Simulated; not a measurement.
# Bi4Cu2O7, RPBE: a self-consistent calculation at fixed positions

Program: an electronic-structure code (development build), plane waves with its own PAW datasets. The cell is a known structure type with other elements put in, at an estimated volume. It was generated, and needn't be a real material.

## Input

Lengths are in Å, energies in eV and positions fractional. Keys for the starting density, mixing and convergence are left out.

```yaml
crystal:
  lattice:
    - [2.96916438, 5.14274237, 0.0]
    - [-2.96916438, 5.14274237, 0.0]
    - [0.0, 0.0, 7.7315873]
  atoms:
    - { symbol: Bi, position: [0.33333, 0.33334, 0.5837] }
    - { symbol: Bi, position: [0.66667, 0.66666, 0.4163] }
    - { symbol: Bi, position: [0.33333, 0.33334, 0.0826] }
    - { symbol: Bi, position: [0.66667, 0.66666, 0.9174] }
    - { symbol: Cu, position: [0.0, 0.0, 0.2677] }
    - { symbol: Cu, position: [0.0, 0.0, 0.7323] }
    - { symbol: O, position: [0.0, 0.0, 0.5] }
    - { symbol: O, position: [0.1568, 0.6864, 0.7991] }
    - { symbol: O, position: [0.1568, 0.1568, 0.7991] }
    - { symbol: O, position: [0.6864, 0.1568, 0.7991] }
    - { symbol: O, position: [0.8432, 0.3136, 0.2009] }
    - { symbol: O, position: [0.3136, 0.8432, 0.2009] }
    - { symbol: O, position: [0.8432, 0.8432, 0.2009] }
kpoints:
  mp_grid: { grid: [4, 4, 3], shift: [0.0, 0.0, 0.0] }
magnetization:
  spin_polarized: false
scf:
  occupations: { method: gaussian, width: 0.0488 }
  lower_state_search: "off"
hamiltonian:
  pseudopotentials: { kind: paw }
  xc: rpbe
basis:
  ecutwfc: 420
```

## Result

- Free energy: -66877.7945 eV per cell, -5144.4457 eV per atom (its zero depends on the PAW datasets)
- Energy extrapolated to zero smearing: -66877.7899 eV per cell
- Valence electrons: 140
- k-points at the start of the run: 9
- Spin: not polarised

Electrons near each atom are the smooth valence density's integral over a sphere (radii in Å: Bi 1.40, Cu 1.40, O 0.95). The spheres may overlap, only waves up to 11 Å⁻¹ are summed, and the values aren't ionic charges.

| Atom | Electrons |
|---|---|
| Bi 1 | 12.57 |
| Bi 2 | 12.57 |
| Bi 3 | 12.45 |
| Bi 4 | 12.45 |
| Cu 5 | 21.06 |
| Cu 6 | 21.06 |
| O 7 | 5.61 |
| O 8 | 5.59 |
| O 9 | 5.59 |
| O 10 | 5.59 |
| O 11 | 5.59 |
| O 12 | 5.59 |
| O 13 | 5.59 |

Long-wave Fourier components of the smooth valence density, as its integral over the cell times exp(-iG·r), in electrons:

| h k l | d, Å | Re | Im |
|---|---|---|---|
| 0 0 1 | 7.732 | 0.85 | 0.00 |
| 0 1 0 | 5.143 | 24.3 | 0.00 |
| 1 0 0 | 5.143 | 24.3 | 0.00 |
| 1 1 0 | 5.143 | 24.3 | 0.00 |
| 0 1 1 | 4.282 | 1.00 | 0.00 |
| 0 1 -1 | 4.282 | -14.2 | 0.00 |
| 1 0 1 | 4.282 | 1.00 | 0.00 |
| 1 0 -1 | 4.282 | -14.2 | 0.00 |
| 1 1 1 | 4.282 | -14.2 | 0.00 |
| 1 1 -1 | 4.282 | 1.00 | 0.00 |
| 0 0 2 | 3.866 | -30.9 | 0.00 |
| 0 1 2 | 3.090 | -57.3 | 0.00 |
| 0 1 -2 | 3.090 | -17.0 | 0.00 |
| 1 0 2 | 3.090 | -57.3 | 0.00 |

This state isn't known to be the ground state.
